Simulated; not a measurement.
# NdBi2O4Cl, r2SCAN: a self-consistent calculation at fixed positions

Program: an electronic-structure code (development build), plane waves with its own PAW datasets. The cell is strained, with displaced atoms. It was generated, and needn't be a real material.

## Input

Lengths are in Å, energies in eV and positions fractional. Keys for the starting density, mixing and convergence are left out.

```yaml
crystal:
  lattice:
    - [3.827974, -0.012041, 0.008207]
    - [-0.012041, 3.841434, 0.006867]
    - [0.018876, 0.015794, 8.917524]
  atoms:
    - { symbol: Nd, position: [0.074039, 0.017419, 0.988709] }
    - { symbol: Bi, position: [0.51158, 0.51631, 0.730721] }
    - { symbol: Bi, position: [0.443693, 0.540238, 0.285182] }
    - { symbol: O, position: [0.479153, 0.983669, 0.80151] }
    - { symbol: O, position: [0.956759, 0.51219, 0.851788] }
    - { symbol: O, position: [0.475673, 0.989825, 0.159724] }
    - { symbol: O, position: [0.00224, 0.514327, 0.166925] }
    - { symbol: Cl, position: [0.055092, 0.987015, 0.481995] }
kpoints:
  mp_grid: { grid: [5, 5, 2], shift: [0.5, 0.5, 0.0] }
magnetization:
  spin_polarized: false
scf:
  occupations: { method: fermi_dirac, width: 0.0186 }
  lower_state_search: standard
hamiltonian:
  pseudopotentials: { kind: paw }
  xc: r2scan
basis:
  ecutwfc: 500
```

## Result

- Free energy: -35526.5952 eV per cell, -4440.8244 eV per atom (its zero depends on the PAW datasets)
- Energy extrapolated to zero smearing: -35526.5824 eV per cell
- Valence electrons: 75
- k-points at the start of the run: 26
- Spin: not polarised

Electrons near each atom are the smooth valence density's integral over a sphere (radii in Å: Nd 1.40, Bi 1.40, O 0.95, Cl 1.28). The spheres may overlap, only waves up to 11 Å⁻¹ are summed, and the values aren't ionic charges.

| Atom | Electrons |
|---|---|
| Nd 1 | 11.67 |
| Bi 2 | 13.18 |
| Bi 3 | 12.92 |
| O 4 | 5.90 |
| O 5 | 5.82 |
| O 6 | 5.79 |
| O 7 | 5.78 |
| Cl 8 | 6.23 |

Long-wave Fourier components of the smooth valence density, as its integral over the cell times exp(-iG·r), in electrons:

| h k l | d, Å | Re | Im |
|---|---|---|---|
| 0 0 1 | 8.917 | 12.8 | 0.56 |
| 0 0 2 | 4.459 | -16.3 | 3.31 |
| 0 1 0 | 3.841 | -5.93 | 4.52 |
| 1 0 0 | 3.828 | -6.83 | -8.15 |
| 0 1 1 | 3.533 | 6.76 | -0.48 |
| 0 1 -1 | 3.523 | 4.22 | -1.52 |
| 1 0 1 | 3.523 | 2.53 | -2.96 |
| 1 0 -1 | 3.512 | 11.9 | 0.38 |
| 0 0 3 | 2.973 | -6.32 | -2.55 |
| 0 1 2 | 2.915 | 21.0 | -5.05 |
| 1 0 2 | 2.910 | 24.8 | 0.22 |
| 0 1 -2 | 2.905 | 22.1 | -2.13 |
| 1 0 -2 | 2.898 | 23.9 | -3.53 |
| 1 -1 0 | 2.720 | 4.25 | -1.39 |

This state isn't known to be the ground state.
